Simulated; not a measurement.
# CrNaS2, PBE0: a self-consistent calculation at fixed positions

Program: an electronic-structure code (development build), plane waves with its own PAW datasets. The cell is strained, with displaced atoms. It was generated, and needn't be a real material.

## Input

Lengths are in Å, energies in eV and positions fractional. Keys for the starting density, mixing and convergence are left out.

```yaml
crystal:
  lattice:
    - [0.000467, -1.84323, 3.047657]
    - [0.918452, -3.446153, -0.001929]
    - [6.928376, -0.004593, -0.001716]
  atoms:
    - { symbol: Cr, position: [0.99205, 0.01305, 0.991092] }
    - { symbol: Na, position: [0.500063, 0.967991, 0.502746] }
    - { symbol: S, position: [0.27481, 0.45622, 0.788009] }
    - { symbol: S, position: [0.716726, 0.550996, 0.197914] }
kpoints:
  mp_grid: { grid: [4, 4, 2], shift: [0, 0, 0] }
magnetization:
  spin_polarized: false
scf:
  occupations: { method: gaussian, width: 0.1701 }
hamiltonian:
  pseudopotentials: { kind: paw }
  xc: pbe0
basis:
  ecutwfc: 420
```

## Result

The hybrid ran on the mesh above. Its free energy and density were then corrected to a 6×6×3 mesh, by adding the change that a PBE run showed between the two meshes.

- Free energy: -6670.6756 eV per cell, -1667.6689 eV per atom (its zero depends on the PAW datasets)
- Valence electrons: 35
- k-points at the start of the run: 20
- Spin: not polarised

Electrons near each atom are the smooth valence density's integral over a sphere (radii in Å: Cr 1.40, Na 1.40, S 1.32). The spheres may overlap, only waves up to 11 Å⁻¹ are summed, and the values aren't ionic charges.

| Atom | Electrons |
|---|---|
| Cr 1 | 13.20 |
| Na 2 | 8.31 |
| S 3 | 5.42 |
| S 4 | 5.39 |

Long-wave Fourier components of the smooth valence density, as the integral over the cell of the density times exp(-iG·r), in electrons:

| h k l | d, Å | Re | Im |
|---|---|---|---|
| 0 0 1 | 6.614 | 7.27 | 0.97 |
| 0 0 2 | 3.307 | 11.5 | 0.39 |
| 0 1 1 | 3.053 | 2.86 | -1.48 |
| 1 1 0 | 3.049 | 2.17 | -1.64 |
| 1 0 0 | 3.049 | 1.64 | 0.44 |
| 0 1 0 | 2.949 | 10.7 | 0.69 |
| 1 1 1 | 2.947 | 10.6 | 1.18 |
| 1 0 -1 | 2.946 | 10.6 | 0.15 |
| 0 1 2 | 2.623 | 18.4 | 1.54 |
| 1 1 -1 | 2.620 | 18.2 | 0.47 |
| 1 0 1 | 2.620 | 18.2 | 1.03 |
| 0 1 -1 | 2.437 | 0.20 | -2.30 |
| 1 1 2 | 2.437 | 0.59 | -0.51 |
| 1 0 -2 | 2.436 | 0.64 | -0.61 |

This state isn't known to be the ground state. Spin polarisation was switched off, and a magnetic state may lie much lower.
